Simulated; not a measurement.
# Fe4O8Tl4S, PBE +U: a self-consistent calculation at fixed positions

Program: an electronic-structure code (development build), plane waves with its own PAW datasets. The cell is a crystal's, with a point defect. It was generated, and needn't be a real material.

## Input

Lengths are in Å, energies in eV and positions fractional. Keys for the starting density, mixing and convergence are left out.

```yaml
crystal:
  lattice:
    - [8.447593, 4.9415, 0.028688]
    - [-2.833955, 4.972835, 0.063637]
    - [-0.006295, -3.254347, 4.944958]
  atoms:
    - { symbol: Fe, position: [0.186892, 0.545967, 0.11588] }
    - { symbol: Fe, position: [0.684395, 0.053261, 0.112519] }
    - { symbol: Fe, position: [0.312957, 0.953648, 0.898829] }
    - { symbol: Fe, position: [0.81034, 0.438811, 0.880329] }
    - { symbol: O, position: [0.243913, 0.755473, 0.496004] }
    - { symbol: O, position: [0.7468, 0.243256, 0.505798] }
    - { symbol: O, position: [0.254648, 0.759368, 0.996283] }
    - { symbol: O, position: [0.753474, 0.248439, 0.992291] }
    - { symbol: O, position: [0.993662, 0.483371, 0.996335] }
    - { symbol: O, position: [0.509525, 0.005159, 0.997951] }
    - { symbol: O, position: [0.249956, 0.257271, 0.017655] }
    - { symbol: O, position: [0.749857, 0.749122, 0.005536] }
    - { symbol: Tl, position: [0.058953, 0.188595, 0.365738] }
    - { symbol: Tl, position: [0.565723, 0.693835, 0.373803] }
    - { symbol: Tl, position: [0.428404, 0.313243, 0.641784] }
    - { symbol: Tl, position: [0.936494, 0.811063, 0.629923] }
    - { symbol: S, position: [0.87063, 0.104965, 0.992181] }
kpoints:
  mp_grid: { grid: [2, 4, 4], shift: [0.5, 0.5, 0.5] }
magnetization:
  spin_polarized: false
scf:
  occupations: { method: fermi_dirac }
  lower_state_search: "off"
hamiltonian:
  pseudopotentials: { kind: paw }
  xc: pbe
  hubbard:
    projectors: all-electron-ortho-atomic
    sites: [{ species: Fe, l: d, u: 4.22, j: 0.53 }]
total_charge: -1
basis:
  ecutwfc: 420
```

## Result

- Free energy: -69100.4830 eV per cell, -4064.7343 eV per atom (its zero depends on the PAW datasets)
- Energy extrapolated to zero smearing: -69100.2596 eV per cell
- Valence electrons: 171
- k-points at the start of the run: 16
- Spin: not polarised

Electrons near each atom are the smooth valence density's integral over a sphere (radii in Å: Fe 1.40, O 0.95, Tl 1.40, S 1.32). The spheres may overlap, only waves up to 11 Å⁻¹ are summed, and the values aren't ionic charges.

| Atom | Electrons |
|---|---|
| Fe 1 | 17.21 |
| Fe 2 | 17.87 |
| Fe 3 | 17.44 |
| Fe 4 | 17.94 |
| O 5 | 5.55 |
| O 6 | 5.58 |
| O 7 | 5.75 |
| O 8 | 6.31 |
| O 9 | 5.74 |
| O 10 | 5.78 |
| O 11 | 5.82 |
| O 12 | 5.76 |
| Tl 13 | 11.39 |
| Tl 14 | 11.15 |
| Tl 15 | 11.14 |
| Tl 16 | 11.42 |
| S 17 | 7.51 |

Eigenvalues of the Hubbard occupation matrices (for one spin):

- Fe 1 3d: 0.40 0.44 0.49 0.94 0.95
- Fe 2 3d: 0.34 0.46 0.58 0.93 0.96
- Fe 3 3d: 0.40 0.44 0.50 0.93 0.95
- Fe 4 3d: 0.32 0.43 0.60 0.96 0.96

Long-wave Fourier components of the smooth valence density, as its integral over the cell times exp(-iG·r), in electrons:

| h k l | d, Å | Re | Im |
|---|---|---|---|
| 1 0 0 | 9.316 | 3.93 | 4.40 |
| 1 0 -1 | 5.088 | 3.38 | 2.79 |
| 0 1 0 | 5.010 | 4.46 | -4.95 |
| 0 0 1 | 4.981 | 41.1 | 0.00 |
| 0 1 -1 | 4.915 | 3.06 | -4.27 |
| 1 -1 0 | 4.692 | -29.5 | 5.56 |
| 1 1 -1 | 4.680 | -26.2 | -2.12 |
| 2 0 0 | 4.658 | -33.4 | 4.05 |
| 1 1 0 | 4.178 | -0.97 | 0.33 |
| 2 0 -1 | 4.083 | -0.76 | 4.32 |
| 1 -1 1 | 4.076 | 1.25 | 3.48 |
| 1 0 1 | 3.921 | -0.55 | 2.06 |
| 2 1 -1 | 3.702 | 1.49 | 0.36 |
| 2 -1 0 | 3.675 | -3.01 | 1.10 |

This state isn't known to be the ground state.
